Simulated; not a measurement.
# Mo2Co6, HSE06: a self-consistent calculation at fixed positions

Program: an electronic-structure code (development build), plane waves with its own PAW datasets. The cell is strained, with displaced atoms. It was generated, and needn't be a real material.

## Input

Lengths are in Å, energies in eV and positions fractional. Keys for the starting density, mixing and convergence are left out.

```yaml
crystal:
  lattice:
    - [5.228037, 0.107642, -0.072798]
    - [-2.520798, 4.585568, 0.020069]
    - [-0.058422, -0.015132, 4.025554]
  atoms:
    - { symbol: Mo, position: [0.3066, 0.640916, 0.267507] }
    - { symbol: Mo, position: [0.687122, 0.338877, 0.755049] }
    - { symbol: Co, position: [0.838728, 0.679852, 0.246451] }
    - { symbol: Co, position: [0.167499, 0.826602, 0.756214] }
    - { symbol: Co, position: [0.337185, 0.154592, 0.250355] }
    - { symbol: Co, position: [0.151736, 0.313193, 0.740001] }
    - { symbol: Co, position: [0.842615, 0.163789, 0.25521] }
    - { symbol: Co, position: [0.670505, 0.838101, 0.726792] }
kpoints:
  mp_grid: { grid: [2, 2, 3], shift: [0, 0, 0] }
magnetization:
  spin_polarized: false
scf:
  occupations: { method: fermi_dirac }
hamiltonian:
  pseudopotentials: { kind: paw }
  xc: hse06
basis:
  ecutwfc: 420
```

## Result

The hybrid ran on the mesh above. Its free energy and density were then corrected to a 4×4×5 mesh, by adding the change that a PBE run showed between the two meshes.

- Free energy: -40654.5568 eV per cell, -5081.8196 eV per atom (its zero depends on the PAW datasets)
- Valence electrons: 130
- k-points at the start of the run: 8
- Spin: not polarised

Electrons near each atom are the smooth valence density's integral over a sphere (radii in Å: Mo 1.40, Co 1.39). The spheres may overlap, only waves up to 11 Å⁻¹ are summed, and the values aren't ionic charges.

| Atom | Electrons |
|---|---|
| Mo 1 | 12.78 |
| Mo 2 | 12.75 |
| Co 3 | 17.10 |
| Co 4 | 17.12 |
| Co 5 | 17.03 |
| Co 6 | 17.16 |
| Co 7 | 17.16 |
| Co 8 | 17.05 |

Long-wave Fourier components of the smooth valence density, as its integral over the cell times exp(-iG·r), in electrons:

| h k l | d, Å | Re | Im |
|---|---|---|---|
| 0 1 0 | 4.636 | 6.28 | -0.24 |
| 1 0 0 | 4.632 | 9.35 | 0.20 |
| 1 -1 0 | 4.474 | 3.43 | 0.89 |
| 0 0 1 | 4.024 | -3.38 | -0.12 |
| 1 0 -1 | 3.081 | -5.68 | -0.68 |
| 0 1 -1 | 3.049 | 7.30 | -0.70 |
| 0 1 1 | 3.030 | -8.07 | -0.58 |
| 1 -1 -1 | 3.024 | 7.96 | -3.09 |
| 1 0 1 | 2.996 | 7.43 | -0.23 |
| 1 -1 1 | 2.961 | -9.99 | -5.32 |
| 1 1 0 | 2.709 | -10.4 | -0.14 |
| 1 -2 0 | 2.614 | -10.4 | -0.56 |
| 2 -1 0 | 2.612 | -10.5 | 4.44 |
| 0 2 0 | 2.318 | -37.8 | -2.15 |

This state isn't known to be the ground state.
